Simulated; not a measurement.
# Hg3Ge2S8K2, a composed functional: a self-consistent calculation at fixed positions

Program: an electronic-structure code (development build), plane waves with its own PAW datasets. The cell is strained, with displaced atoms. It was generated, and needn't be a real material.

## Input

Lengths are in Å, energies in eV and positions fractional. Keys for the starting density, mixing and convergence are left out.

```yaml
crystal:
  lattice:
    - [4.835046, 4.132355, -0.069179]
    - [4.801309, -4.093639, 0.120817]
    - [0.732794, 0.222039, -9.665219]
  atoms:
    - { symbol: Hg, position: [0.610134, 0.376827, 0.497558] }
    - { symbol: Hg, position: [0.166108, 0.846555, 0.528895] }
    - { symbol: Hg, position: [0.470534, 0.529063, 0.995007] }
    - { symbol: Ge, position: [0.105025, 0.402697, 0.292082] }
    - { symbol: Ge, position: [0.551595, 0.881695, 0.730305] }
    - { symbol: S, position: [0.220035, 0.248213, 0.451932] }
    - { symbol: S, position: [0.718599, 0.795133, 0.544496] }
    - { symbol: S, position: [0.261571, 0.269803, 0.0991] }
    - { symbol: S, position: [0.710873, 0.763765, 0.952448] }
    - { symbol: S, position: [0.795691, 0.407156, 0.235321] }
    - { symbol: S, position: [0.596304, 0.235141, 0.723445] }
    - { symbol: S, position: [0.163736, 0.791516, 0.260494] }
    - { symbol: S, position: [0.226158, 0.811461, 0.744356] }
    - { symbol: K, position: [0.63376, 0.940297, 0.224498] }
    - { symbol: K, position: [0.060735, 0.334804, 0.775812] }
kpoints:
  mp_grid: { grid: [3, 3, 2], shift: [0.5, 0.5, 0.0] }
magnetization:
  spin_polarized: false
scf:
  occupations: { method: fermi_dirac, width: 0.1482 }
  lower_state_search: "off"
hamiltonian:
  pseudopotentials: { kind: paw }
  xc: { exchange: r2scan, correlation: pbe }
basis:
  ecutwfc: 500
```

## Result

- Free energy: -60422.1116 eV per cell, -4028.1408 eV per atom (its zero depends on the PAW datasets)
- Energy extrapolated to zero smearing: -60422.1109 eV per cell
- Valence electrons: 154
- k-points at the start of the run: 10
- Spin: not polarised

Electrons near each atom are the smooth valence density's integral over a sphere (radii in Å: Hg 1.40, Ge 1.40, S 1.32, K 1.40). The spheres may overlap, only waves up to 11 Å⁻¹ are summed, and the values aren't ionic charges.

| Atom | Electrons |
|---|---|
| Hg 1 | 18.52 |
| Hg 2 | 18.74 |
| Hg 3 | 18.64 |
| Ge 4 | 13.78 |
| Ge 5 | 13.37 |
| S 6 | 5.69 |
| S 7 | 5.49 |
| S 8 | 5.46 |
| S 9 | 5.35 |
| S 10 | 5.45 |
| S 11 | 5.44 |
| S 12 | 5.21 |
| S 13 | 5.67 |
| K 14 | 7.86 |
| K 15 | 7.82 |

Long-wave Fourier components of the smooth valence density, as its integral over the cell times exp(-iG·r), in electrons:

| h k l | d, Å | Re | Im |
|---|---|---|---|
| 0 0 1 | 9.661 | -22.9 | 2.14 |
| 1 0 0 | 6.262 | -23.1 | -9.83 |
| 0 1 0 | 6.232 | -17.0 | 4.48 |
| 1 0 1 | 5.459 | -18.0 | -12.4 |
| 0 1 1 | 5.263 | -27.1 | 17.4 |
| 0 1 -1 | 5.212 | -0.69 | -12.7 |
| 1 0 -1 | 5.072 | -8.86 | 18.4 |
| 0 0 2 | 4.831 | 8.57 | -4.82 |
| 1 1 0 | 4.806 | 9.50 | -5.66 |
| 1 1 1 | 4.429 | -5.87 | 6.18 |
| 1 1 -1 | 4.188 | -19.6 | -6.59 |
| 1 -1 0 | 4.110 | 0.96 | 2.62 |
| 1 0 2 | 3.983 | -18.0 | 5.80 |
| 1 -1 1 | 3.846 | 20.9 | 27.6 |

This state isn't known to be the ground state.
